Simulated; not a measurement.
# SnB2O6Rb, a composed functional: a self-consistent calculation at fixed positions

Program: an electronic-structure code (development build), plane waves with its own PAW datasets. The cell is a known structure type with other elements put in, then strained and with its atoms displaced. It was generated, and needn't be a real material.

## Input

Lengths are in Å, energies in eV and positions fractional. Keys for the starting density, mixing and convergence are left out.

```yaml
crystal:
  lattice:
    - [2.525825, 4.335612, 0.088952]
    - [-2.828341, 4.51027, -0.086338]
    - [-2.542169, 1.563234, 5.353267]
  atoms:
    - { symbol: Sn, position: [0.504616, 0.984459, 0.497861] }
    - { symbol: B, position: [0.265473, 0.444707, 0.812058] }
    - { symbol: B, position: [0.706387, 0.5611, 0.169701] }
    - { symbol: O, position: [0.523813, 0.23397, 0.752375] }
    - { symbol: O, position: [0.22997, 0.820846, 0.708492] }
    - { symbol: O, position: [0.989095, 0.491945, 0.732216] }
    - { symbol: O, position: [0.506851, 0.724158, 0.281064] }
    - { symbol: O, position: [0.737331, 0.23288, 0.249666] }
    - { symbol: O, position: [0.024119, 0.515111, 0.256725] }
    - { symbol: Rb, position: [0.982442, 0.018183, 0.965284] }
kpoints:
  mp_grid: { grid: [4, 4, 4], shift: [0.5, 0.0, 0.0] }
magnetization:
  spin_polarized: false
scf:
  occupations: { method: fermi_dirac }
  lower_state_search: "off"
hamiltonian:
  pseudopotentials: { kind: paw }
  xc: { exchange: { rpbe: 0.18, pbe: 0.82 }, correlation: vwn5 }
basis:
  ecutwfc: 420
```

## Result

- Free energy: -13164.5183 eV per cell, -1316.4518 eV per atom (its zero depends on the PAW datasets)
- Energy extrapolated to zero smearing: -13164.4089 eV per cell
- Valence electrons: 65
- k-points at the start of the run: 32
- Spin: not polarised

Electrons near each atom are the smooth valence density's integral over a sphere (radii in Å: Sn 1.40, B 1.15, O 0.95, Rb 1.40). The spheres may overlap, only waves up to 11 Å⁻¹ are summed, and the values aren't ionic charges.

| Atom | Electrons |
|---|---|
| Sn 1 | 11.90 |
| B 2 | 4.23 |
| B 3 | 4.13 |
| O 4 | 5.77 |
| O 5 | 5.63 |
| O 6 | 5.81 |
| O 7 | 5.78 |
| O 8 | 5.67 |
| O 9 | 5.59 |
| Rb 10 | 7.83 |

Long-wave Fourier components of the smooth valence density, as its integral over the cell times exp(-iG·r), in electrons:

| h k l | d, Å | Re | Im |
|---|---|---|---|
| 0 0 1 | 5.431 | -6.01 | 1.31 |
| 0 1 1 | 4.456 | -2.56 | 0.17 |
| 1 0 0 | 4.346 | -4.48 | 1.46 |
| 1 1 0 | 4.258 | -3.82 | -0.74 |
| 0 1 0 | 4.181 | 4.64 | 0.04 |
| 1 1 1 | 3.889 | 5.62 | 2.24 |
| 1 0 -1 | 3.806 | 3.56 | -0.78 |
| 1 0 1 | 3.091 | 21.7 | 3.63 |
| 0 1 2 | 2.998 | 21.3 | 3.02 |
| 1 1 -1 | 2.988 | 18.4 | 1.61 |
| 0 1 -1 | 2.754 | -5.96 | -5.97 |
| 0 0 2 | 2.716 | -14.7 | 0.61 |
| 1 -1 -1 | 2.668 | 3.28 | -0.06 |
| 1 2 1 | 2.654 | 2.42 | 2.83 |

This state isn't known to be the ground state.
